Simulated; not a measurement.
# Sc2Ga2S2, a composed functional: a self-consistent calculation at fixed positions

Program: an electronic-structure code (development build), plane waves with its own PAW datasets. The cell is a known structure type with other elements put in, at an estimated volume. It was generated, and needn't be a real material.

## Input

Lengths are in Å, energies in eV and positions fractional. Keys for the starting density, mixing and convergence are left out.

```yaml
crystal:
  lattice:
    - [4.042184, 0.0, 0.0]
    - [0.0, 4.042184, 0.0]
    - [0.0, 0.0, 7.031815]
  atoms:
    - { symbol: Sc, position: [0.0, 0.5, 0.2] }
    - { symbol: Sc, position: [0.5, 0.0, 0.8] }
    - { symbol: Ga, position: [0.0, 0.0, 0.0] }
    - { symbol: Ga, position: [0.5, 0.5, 0.0] }
    - { symbol: S, position: [0.0, 0.5, 0.638] }
    - { symbol: S, position: [0.5, 0.0, 0.362] }
kpoints:
  mp_grid: { grid: [5, 5, 3], shift: [0.5, 0.5, 0.0] }
magnetization:
  spin_polarized: false
scf:
  occupations: { method: fermi_dirac }
  lower_state_search: "off"
hamiltonian:
  pseudopotentials: { kind: paw }
  xc: { exchange: { rpbe: 0.34, rpw86: 0.66 }, correlation: pbe }
basis:
  ecutwfc: 420
```

## Result

- Free energy: -13736.4461 eV per cell, -2289.4077 eV per atom (its zero depends on the PAW datasets)
- Energy extrapolated to zero smearing: -13736.3940 eV per cell
- Valence electrons: 60
- k-points at the start of the run: 12
- Spin: not polarised

Electrons near each atom are the smooth valence density's integral over a sphere (radii in Å: Sc 1.40, Ga 1.40, S 1.32). The spheres may overlap, only waves up to 11 Å⁻¹ are summed, and the values aren't ionic charges.

| Atom | Electrons |
|---|---|
| Sc 1 | 9.77 |
| Sc 2 | 9.77 |
| Ga 3 | 12.37 |
| Ga 4 | 12.37 |
| S 5 | 5.09 |
| S 6 | 5.09 |

Long-wave Fourier components of the smooth valence density, as its integral over the cell times exp(-iG·r), in electrons:

| h k l | d, Å | Re | Im |
|---|---|---|---|
| 0 0 1 | 7.032 | 23.2 | 0.00 |
| 0 0 2 | 3.516 | 7.30 | 0.00 |
| 0 1 1 | 3.504 | 0.00 | 8.42 |
| 0 1 -1 | 3.504 | 0.00 | -8.42 |
| 1 0 1 | 3.504 | 0.00 | -8.42 |
| 1 0 -1 | 3.504 | 0.00 | 8.42 |
| 1 1 0 | 2.858 | 0.72 | 0.00 |
| 1 -1 0 | 2.858 | 0.72 | 0.00 |
| 0 1 2 | 2.653 | 0.00 | 10.8 |
| 0 1 -2 | 2.653 | 0.00 | -10.8 |
| 1 0 2 | 2.653 | 0.00 | -10.8 |
| 1 0 -2 | 2.653 | 0.00 | 10.8 |
| 1 1 1 | 2.648 | 15.9 | 0.00 |
| 1 1 -1 | 2.648 | 15.9 | 0.00 |

This state isn't known to be the ground state.
